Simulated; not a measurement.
# TeLa, a composed functional: a self-consistent calculation at fixed positions

Program: an electronic-structure code (development build), plane waves with its own PAW datasets. The cell is a known structure type with other elements put in, then strained and with its atoms displaced. It was generated, and needn't be a real material.

## Input

Lengths are in Å, energies in eV and positions fractional. Keys for the starting density, mixing and convergence are left out.

```yaml
crystal:
  lattice:
    - [-0.008731, 3.125405, 3.078751]
    - [3.135356, -0.022797, 3.092817]
    - [3.16246, 3.166574, -0.049901]
  atoms:
    - { symbol: Te, position: [0.492784, 0.567572, 0.443777] }
    - { symbol: La, position: [0.885857, 0.064199, 0.04143] }
kpoints:
  mp_grid: { grid: [5, 5, 5], shift: [0.0, 0.5, 0.5] }
magnetization:
  spin_polarized: false
scf:
  occupations: { method: fermi_dirac }
  lower_state_search: "off"
hamiltonian:
  pseudopotentials: { kind: paw }
  xc: { exchange: { b88: 0.81, rpw86: 0.19 }, correlation: lyp }
basis:
  ecutwfc: 420
```

## Result

- Free energy: -13280.0812 eV per cell, -6640.0406 eV per atom (its zero depends on the PAW datasets)
- Energy extrapolated to zero smearing: -13280.0536 eV per cell
- Valence electrons: 27
- k-points at the start of the run: 63
- Spin: not polarised

Electrons near each atom are the smooth valence density's integral over a sphere (radii in Å: Te 1.40, La 1.40). The spheres may overlap, only waves up to 11 Å⁻¹ are summed, and the values aren't ionic charges.

| Atom | Electrons |
|---|---|
| Te 1 | 14.45 |
| La 2 | 8.38 |

Long-wave Fourier components of the smooth valence density, as its integral over the cell times exp(-iG·r), in electrons:

| h k l | d, Å | Re | Im |
|---|---|---|---|
| 0 0 1 | 3.672 | -5.15 | -5.25 |
| 0 1 0 | 3.630 | -5.11 | 2.44 |
| 1 0 0 | 3.608 | -6.94 | 3.02 |
| 1 1 1 | 3.594 | -5.66 | 0.57 |
| 1 0 1 | 3.157 | 13.0 | 5.77 |
| 0 1 1 | 3.153 | 13.3 | -3.40 |
| 1 1 0 | 3.110 | 13.1 | -2.29 |
| 0 1 -1 | 2.238 | 6.99 | -5.16 |
| 1 1 2 | 2.237 | 8.59 | 1.80 |
| 1 0 -1 | 2.227 | 7.70 | -0.40 |
| 1 -1 0 | 2.225 | 7.03 | 4.95 |
| 1 2 1 | 2.202 | 7.90 | -3.61 |
| 2 1 1 | 2.193 | 8.15 | 1.49 |
| 1 0 2 | 1.917 | -2.86 | -3.62 |

This state isn't known to be the ground state.
